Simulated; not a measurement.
# IMo2Sb2, PBE0: a self-consistent calculation at fixed positions

Program: an electronic-structure code (development build), plane waves with its own PAW datasets. The cell is a known structure type with other elements put in, at an estimated volume. It was generated, and needn't be a real material.

## Input

Lengths are in Å, energies in eV and positions fractional. Keys for the starting density, mixing and convergence are left out.

```yaml
crystal:
  lattice:
    - [0.0, 4.212221, 0.0]
    - [4.212221, 0.0, 0.0]
    - [2.10611, 2.10611, -7.67148]
  atoms:
    - { symbol: I, position: [0.0, 0.0, 0.0] }
    - { symbol: Mo, position: [0.75, 0.25, 0.5] }
    - { symbol: Mo, position: [0.25, 0.75, 0.5] }
    - { symbol: Sb, position: [0.37, 0.37, 0.26] }
    - { symbol: Sb, position: [0.63, 0.63, 0.74] }
kpoints:
  mp_grid: { grid: [3, 3, 1], shift: [0, 0, 0] }
magnetization:
  spin_polarized: false
scf:
  occupations: { method: fermi_dirac, width: 0.0264 }
hamiltonian:
  pseudopotentials: { kind: paw }
  xc: pbe0
basis:
  ecutwfc: 420
```

## Result

The hybrid ran on the mesh above. Its free energy and density were then corrected to a 5×5×3 mesh, by adding the change that a PBE run showed between the two meshes.

- Free energy: -30403.9208 eV per cell, -6080.7842 eV per atom (its zero depends on the PAW datasets)
- Valence electrons: 75
- k-points at the start of the run: 4
- Spin: not polarised

Electrons near each atom are the smooth valence density's integral over a sphere (radii in Å: I 1.40, Mo 1.40, Sb 1.40). The spheres may overlap, only waves up to 11 Å⁻¹ are summed, and the values aren't ionic charges.

| Atom | Electrons |
|---|---|
| I 1 | 15.00 |
| Mo 2 | 12.44 |
| Mo 3 | 12.44 |
| Sb 4 | 13.13 |
| Sb 5 | 13.13 |

Long-wave Fourier components of the smooth valence density, as its integral over the cell times exp(-iG·r), in electrons:

| h k l | d, Å | Re | Im |
|---|---|---|---|
| 0 0 1 | 7.671 | -11.4 | 0.00 |
| 0 1 0 | 4.062 | -2.35 | 0.00 |
| 0 1 1 | 4.062 | -2.33 | 0.00 |
| 1 0 0 | 4.062 | -2.35 | 0.00 |
| 1 0 1 | 4.062 | -2.33 | 0.00 |
| 0 0 2 | 3.836 | 10.1 | 0.00 |
| 0 1 2 | 3.251 | 25.4 | 0.00 |
| 0 1 -1 | 3.251 | 25.4 | 0.00 |
| 1 0 2 | 3.251 | 25.4 | 0.00 |
| 1 0 -1 | 3.251 | 25.4 | 0.00 |
| 1 1 1 | 2.978 | 12.6 | 0.00 |
| 1 -1 0 | 2.978 | 12.5 | 0.00 |
| 1 1 0 | 2.777 | 22.2 | 0.00 |
| 1 1 2 | 2.777 | 22.3 | 0.00 |

A later search on this cell and these settings reached a state 11 meV per atom lower, so the state above isn't the ground state.
